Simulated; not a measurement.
# In4Au2Ca2, PBE: a self-consistent calculation at fixed positions

Program: an electronic-structure code (development build), plane waves with its own PAW datasets. The cell matches entry 1510060 of the Crystallography Open Database, at 1.032 times its volume per atom.

## Input

Lengths are in Å, energies in eV and positions fractional. Keys for the starting density, mixing and convergence are left out.

```yaml
crystal:
  lattice:
    - [4.611468, 0.0, 0.0]
    - [2.305734, -5.430487, 0.0]
    - [0.0, 0.0, -7.676752]
  atoms:
    - { symbol: In, position: [0.36418, 0.27164, 0.94871] }
    - { symbol: In, position: [0.63582, 0.72836, 0.44871] }
    - { symbol: In, position: [0.63582, 0.72836, 0.05129] }
    - { symbol: In, position: [0.36418, 0.27164, 0.55129] }
    - { symbol: Au, position: [0.78843, 0.42314, 0.75] }
    - { symbol: Au, position: [0.21157, 0.57686, 0.25] }
    - { symbol: Ca, position: [0.07451, 0.85098, 0.75] }
    - { symbol: Ca, position: [0.92549, 0.14902, 0.25] }
kpoints:
  mp_grid: { grid: [4, 4, 3], shift: [0.0, 0.5, 0.0] }
magnetization:
  spin_polarized: false
scf:
  occupations: { method: gaussian, width: 0.0129 }
  lower_state_search: "off"
hamiltonian:
  pseudopotentials: { kind: paw }
  xc: pbe
basis:
  ecutwfc: 420
```

## Result

- Free energy: -52328.0594 eV per cell, -6541.0074 eV per atom (its zero depends on the PAW datasets)
- Energy extrapolated to zero smearing: -52328.0594 eV per cell
- Valence electrons: 110
- k-points at the start of the run: 12
- Spin: not polarised

Electrons near each atom are the smooth valence density's integral over a sphere (radii in Å: In 1.40, Au 1.40, Ca 1.40). The spheres may overlap, only waves up to 11 Å⁻¹ are summed, and the values aren't ionic charges.

| Atom | Electrons |
|---|---|
| In 1 | 11.50 |
| In 2 | 11.50 |
| In 3 | 11.50 |
| In 4 | 11.50 |
| Au 5 | 17.90 |
| Au 6 | 17.90 |
| Ca 7 | 8.41 |
| Ca 8 | 8.41 |

Long-wave Fourier components of the smooth valence density, as its integral over the cell times exp(-iG·r), in electrons:

| h k l | d, Å | Re | Im |
|---|---|---|---|
| 0 1 0 | 5.431 | -25.2 | 0.00 |
| 0 1 1 | 4.433 | 14.7 | 0.00 |
| 0 1 -1 | 4.433 | -14.7 | 0.00 |
| 1 0 0 | 4.245 | -5.68 | 0.00 |
| 1 1 0 | 4.245 | -5.68 | 0.00 |
| 0 0 2 | 3.838 | -12.3 | 0.00 |
| 1 0 1 | 3.715 | -12.4 | 0.00 |
| 1 0 -1 | 3.715 | 12.4 | 0.00 |
| 1 1 1 | 3.715 | 12.4 | 0.00 |
| 1 1 -1 | 3.715 | -12.4 | 0.00 |
| 0 1 2 | 3.134 | 11.3 | 0.00 |
| 0 1 -2 | 3.134 | 11.3 | 0.00 |
| 1 2 0 | 2.848 | 11.0 | 0.00 |
| 1 -1 0 | 2.848 | 11.0 | 0.00 |

This state isn't known to be the ground state.
